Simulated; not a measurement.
# Zr4As8, r2SCAN: a self-consistent calculation at fixed positions

Program: an electronic-structure code (development build), plane waves with its own PAW datasets. The cell is a known structure type with other elements put in, at an estimated volume. It was generated, and needn't be a real material.

## Input

Lengths are in Å, energies in eV and positions fractional. Keys for the starting density, mixing and convergence are left out.

```yaml
crystal:
  lattice:
    - [6.726962, 0.0, 0.0]
    - [0.0, 3.636903, 0.0]
    - [0.0, 0.0, 9.055804]
  atoms:
    - { symbol: Zr, position: [0.28038, 0.25, 0.16277] }
    - { symbol: Zr, position: [0.21962, 0.75, 0.66277] }
    - { symbol: Zr, position: [0.78038, 0.25, 0.33723] }
    - { symbol: Zr, position: [0.71962, 0.75, 0.83723] }
    - { symbol: As, position: [0.9049, 0.25, 0.6446] }
    - { symbol: As, position: [0.5951, 0.75, 0.1446] }
    - { symbol: As, position: [0.4049, 0.25, 0.8554] }
    - { symbol: As, position: [0.0951, 0.75, 0.3554] }
    - { symbol: As, position: [0.8908, 0.25, 0.0396] }
    - { symbol: As, position: [0.6092, 0.75, 0.5396] }
    - { symbol: As, position: [0.3908, 0.25, 0.4604] }
    - { symbol: As, position: [0.1092, 0.75, 0.9604] }
kpoints:
  mp_grid: { grid: [3, 5, 2], shift: [0.0, 0.0, 0.5] }
magnetization:
  spin_polarized: false
scf:
  occupations: { method: fermi_dirac }
  lower_state_search: "off"
hamiltonian:
  pseudopotentials: { kind: paw }
  xc: r2scan
basis:
  ecutwfc: 500
```

## Result

- Free energy: -55707.9654 eV per cell, -4642.3305 eV per atom (its zero depends on the PAW datasets)
- Energy extrapolated to zero smearing: -55707.9357 eV per cell
- Valence electrons: 168
- k-points at the start of the run: 6
- Spin: not polarised

Electrons near each atom are the smooth valence density's integral over a sphere (radii in Å: Zr 1.40, As 1.40). The spheres may overlap, only waves up to 11 Å⁻¹ are summed, and the values aren't ionic charges.

| Atom | Electrons |
|---|---|
| Zr 1 | 10.03 |
| Zr 2 | 10.03 |
| Zr 3 | 10.03 |
| Zr 4 | 10.03 |
| As 5 | 14.27 |
| As 6 | 14.27 |
| As 7 | 14.27 |
| As 8 | 14.27 |
| As 9 | 14.37 |
| As 10 | 14.37 |
| As 11 | 14.37 |
| As 12 | 14.37 |

Long-wave Fourier components of the smooth valence density, as its integral over the cell times exp(-iG·r), in electrons:

| h k l | d, Å | Re | Im |
|---|---|---|---|
| 1 0 1 | 5.400 | 8.68 | 0.00 |
| 1 0 -1 | 5.400 | 8.68 | 0.00 |
| 0 0 2 | 4.528 | 15.7 | 0.00 |
| 1 0 2 | 3.756 | 13.1 | 0.00 |
| 1 0 -2 | 3.756 | -13.1 | 0.00 |
| 0 1 1 | 3.375 | 0.82 | 0.00 |
| 0 1 -1 | 3.375 | -0.82 | 0.00 |
| 2 0 0 | 3.364 | -0.30 | 0.00 |
| 2 0 1 | 3.153 | -12.7 | 0.00 |
| 2 0 -1 | 3.153 | 12.7 | 0.00 |
| 1 1 1 | 3.017 | -1.24 | 0.00 |
| 1 1 -1 | 3.017 | -1.24 | 0.00 |
| 1 -1 1 | 3.017 | 1.24 | 0.00 |
| 1 -1 -1 | 3.017 | 1.24 | 0.00 |

This state isn't known to be the ground state.
